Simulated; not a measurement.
# Lu2Ge4C4, a composed functional: a self-consistent calculation at fixed positions

Program: an electronic-structure code (development build), plane waves with its own PAW datasets. The cell is a known structure type with other elements put in, at an estimated volume. It was generated, and needn't be a real material.

## Input

Lengths are in Å, energies in eV and positions fractional. Keys for the starting density, mixing and convergence are left out.

```yaml
crystal:
  lattice:
    - [5.980642, 0.0, 0.0]
    - [0.0, 5.980642, 0.0]
    - [0.0, 0.0, 3.87429]
  atoms:
    - { symbol: Lu, position: [0.0, 0.0, 0.0] }
    - { symbol: Lu, position: [0.5, 0.5, 0.0] }
    - { symbol: Ge, position: [0.3629, 0.8629, 0.5] }
    - { symbol: Ge, position: [0.1371, 0.3629, 0.5] }
    - { symbol: Ge, position: [0.6371, 0.1371, 0.5] }
    - { symbol: Ge, position: [0.8629, 0.6371, 0.5] }
    - { symbol: C, position: [0.1618, 0.6618, 0.5] }
    - { symbol: C, position: [0.3382, 0.1618, 0.5] }
    - { symbol: C, position: [0.8382, 0.3382, 0.5] }
    - { symbol: C, position: [0.6618, 0.8382, 0.5] }
kpoints:
  mp_grid: { grid: [2, 2, 4], shift: [0, 0, 0] }
magnetization:
  spin_polarized: false
scf:
  occupations: { method: fermi_dirac }
hamiltonian:
  pseudopotentials: { kind: paw }
  xc: { exchange: pbesol, correlation: pbesol, exx: { coeff: 0.207 } }
total_charge: -1
basis:
  ecutwfc: 420
```

## Result

The hybrid ran on the mesh above. Its free energy and density were then corrected to a 3×3×5 mesh, by adding the change that a PBEsol run showed between the two meshes.

- Free energy: -47292.4806 eV per cell, -4729.2481 eV per atom (its zero depends on the PAW datasets)
- Valence electrons: 123
- k-points at the start of the run: 9
- Spin: not polarised

Electrons near each atom are the smooth valence density's integral over a sphere (radii in Å: Lu 1.40, Ge 1.40, C 1.06). The spheres may overlap, only waves up to 11 Å⁻¹ are summed, and the values aren't ionic charges.

| Atom | Electrons |
|---|---|
| Lu 1 | 22.98 |
| Lu 2 | 22.98 |
| Ge 3 | 14.79 |
| Ge 4 | 14.79 |
| Ge 5 | 14.79 |
| Ge 6 | 14.79 |
| C 7 | 4.43 |
| C 8 | 4.43 |
| C 9 | 4.43 |
| C 10 | 4.43 |

Long-wave Fourier components of the smooth valence density, as its integral over the cell times exp(-iG·r), in electrons:

| h k l | d, Å | Re | Im |
|---|---|---|---|
| 1 1 0 | 4.229 | 17.5 | 0.00 |
| 1 -1 0 | 4.229 | 17.5 | 0.00 |
| 0 0 1 | 3.874 | -16.4 | 0.00 |
| 0 2 0 | 2.990 | 24.1 | 0.00 |
| 2 0 0 | 2.990 | 24.1 | 0.00 |
| 1 1 1 | 2.857 | 51.7 | 0.00 |
| 1 1 -1 | 2.857 | 51.7 | 0.00 |
| 1 -1 1 | 2.857 | 51.7 | 0.00 |
| 1 -1 -1 | 2.857 | 51.7 | 0.00 |
| 1 2 0 | 2.675 | 20.6 | 0.00 |
| 1 -2 0 | 2.675 | -20.6 | 0.00 |
| 2 1 0 | 2.675 | -20.6 | 0.00 |
| 2 -1 0 | 2.675 | 20.6 | 0.00 |
| 0 2 1 | 2.367 | 37.4 | 0.00 |

This state isn't known to be the ground state.
